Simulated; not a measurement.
# Ho2Si4Co2, PBE: a self-consistent calculation at fixed positions

Program: an electronic-structure code (development build), plane waves with its own PAW datasets. The cell is strained, with displaced atoms. It was generated, and needn't be a real material.

## Input

Lengths are in Å, energies in eV and positions fractional. Keys for the starting density, mixing and convergence are left out.

```yaml
crystal:
  lattice:
    - [3.711149, -0.055129, 0.047085]
    - [1.968103, -8.351264, -0.041947]
    - [-0.04663, -0.031774, -4.035258]
  atoms:
    - { symbol: Ho, position: [0.089604, 0.794019, 0.732144], spin: 4.0 }
    - { symbol: Ho, position: [0.923776, 0.217083, 0.248903], spin: -4.0 }
    - { symbol: Si, position: [0.225468, 0.499443, 0.206254], spin: 0.0 }
    - { symbol: Si, position: [0.724897, 0.502189, 0.745842], spin: 0.0 }
    - { symbol: Si, position: [0.477499, 0.094741, 0.748802], spin: 0.0 }
    - { symbol: Si, position: [0.528516, 0.89665, 0.24382], spin: 0.0 }
    - { symbol: Co, position: [0.683356, 0.644797, 0.263581], spin: 3.0 }
    - { symbol: Co, position: [0.306942, 0.373293, 0.750649], spin: -3.0 }
kpoints:
  mp_grid: { grid: [5, 2, 5], shift: [0.5, 0.0, 0.5] }
magnetization:
  spin_polarized: true
scf:
  occupations: { method: fermi_dirac }
hamiltonian:
  pseudopotentials: { kind: paw }
  xc: pbe
basis:
  ecutwfc: 420
```

## Result

- Free energy: -35438.7508 eV per cell, -4429.8438 eV per atom (its zero depends on the PAW datasets)
- Energy extrapolated to zero smearing: -35438.6165 eV per cell
- Valence electrons: 92
- k-points at the start of the run: 26
- Spin: collinear
- Total spin moment of the cell: about 0.0 μB

Electrons near each atom are the smooth valence density's integral over a sphere (radii in Å: Ho 1.40, Si 1.40, Co 1.39). The spheres may overlap, only waves up to 11 Å⁻¹ are summed, and the values aren't ionic charges. The spin moments are the program's own, from other spheres that don't overlap.

| Atom | Electrons | Spin moment, μB |
|---|---|---|
| Ho 1 | 19.00 | 3.69 |
| Ho 2 | 18.97 | -3.68 |
| Si 3 | 4.12 | 0.00 |
| Si 4 | 4.09 | 0.00 |
| Si 5 | 3.45 | 0.00 |
| Si 6 | 3.69 | 0.00 |
| Co 7 | 17.52 | 0.05 |
| Co 8 | 17.56 | -0.03 |

Long-wave Fourier components of the smooth valence density, as its integral over the cell times exp(-iG·r), in electrons:

| h k l | d, Å | Re | Im |
|---|---|---|---|
| 0 1 0 | 8.320 | -13.3 | 1.08 |
| 0 2 0 | 4.160 | -27.1 | 2.50 |
| 0 0 1 | 4.034 | -2.29 | 0.05 |
| 0 1 1 | 3.653 | -6.80 | -2.92 |
| 1 1 0 | 3.643 | 5.52 | -1.32 |
| 0 1 -1 | 3.607 | 6.43 | -2.45 |
| 1 0 0 | 3.599 | 12.6 | -1.36 |
| 1 2 0 | 3.125 | 9.17 | -0.49 |
| 1 -1 0 | 3.043 | 15.1 | 2.25 |
| 0 2 1 | 2.920 | -33.1 | 4.27 |
| 0 2 -1 | 2.873 | 36.2 | -3.52 |
| 0 3 0 | 2.773 | 0.97 | -1.74 |
| 1 1 -1 | 2.732 | 38.0 | -1.97 |
| 1 0 -1 | 2.723 | -33.9 | -0.26 |

This state isn't known to be the ground state. An open f shell has many self-consistent states, and a run often ends in a higher one.
